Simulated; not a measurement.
# CsIOs3, ωPBEh: a self-consistent calculation at fixed positions

Program: an electronic-structure code (development build), plane waves with its own PAW datasets. The cell is a known structure type with other elements put in, at an estimated volume. It was generated, and needn't be a real material.

## Input

Lengths are in Å, energies in eV and positions fractional. Keys for the starting density, mixing and convergence are left out.

```yaml
crystal:
  lattice:
    - [4.847971, 0.0, 0.0]
    - [0.0, 4.847971, 0.0]
    - [0.0, 0.0, 4.847971]
  atoms:
    - { symbol: Cs, position: [0.0, 0.0, 0.0] }
    - { symbol: I, position: [0.5, 0.5, 0.5] }
    - { symbol: Os, position: [0.5, 0.5, 0.0], spin: 2.0 }
    - { symbol: Os, position: [0.0, 0.5, 0.5], spin: -2.0 }
    - { symbol: Os, position: [0.5, 0.0, 0.5], spin: 2.0 }
kpoints:
  mp_grid: { grid: [4, 4, 4], shift: [0, 0, 0] }
magnetization:
  spin_polarized: true
scf:
  occupations: { method: cold, width: 0.0196 }
hamiltonian:
  pseudopotentials: { kind: paw }
  xc: wpbeh
basis:
  ecutwfc: 420
```

## Result

- Free energy: -47296.9654 eV per cell, -9459.3931 eV per atom (its zero depends on the PAW datasets)
- Energy extrapolated to zero smearing: -47296.9654 eV per cell
- Valence electrons: 74
- k-points at the start of the run: 18
- Spin: collinear
- Total spin moment of the cell: about 6.2 μB

Electrons near each atom are the smooth valence density's integral over a sphere (radii in Å: Cs 1.40, I 1.40, Os 1.40). The spheres may overlap, only waves up to 11 Å⁻¹ are summed, and the values aren't ionic charges. The spin moments are the program's own, from other spheres that don't overlap.

| Atom | Electrons | Spin moment, μB |
|---|---|---|
| Cs 1 | 6.75 | 0.06 |
| I 2 | 16.11 | 0.04 |
| Os 3 | 14.84 | 1.62 |
| Os 4 | 14.84 | 1.62 |
| Os 5 | 14.84 | 1.62 |

Long-wave Fourier components of the smooth valence density, as its integral over the cell times exp(-iG·r), in electrons:

| h k l | d, Å | Re | Im |
|---|---|---|---|
| 0 0 1 | 4.848 | -20.4 | 0.00 |
| 0 1 0 | 4.848 | -20.4 | 0.00 |
| 1 0 0 | 4.848 | -20.4 | 0.00 |
| 0 1 1 | 3.428 | 4.55 | 0.00 |
| 0 1 -1 | 3.428 | 4.55 | 0.00 |
| 1 0 1 | 3.428 | 4.55 | 0.00 |
| 1 0 -1 | 3.428 | 4.55 | 0.00 |
| 1 1 0 | 3.428 | 4.55 | 0.00 |
| 1 -1 0 | 3.428 | 4.55 | 0.00 |
| 1 1 1 | 2.799 | 18.4 | 0.00 |
| 1 1 -1 | 2.799 | 18.4 | 0.00 |
| 1 -1 1 | 2.799 | 18.4 | 0.00 |
| 1 -1 -1 | 2.799 | 18.4 | 0.00 |
| 0 0 2 | 2.424 | 31.0 | 0.00 |

This state isn't known to be the ground state.
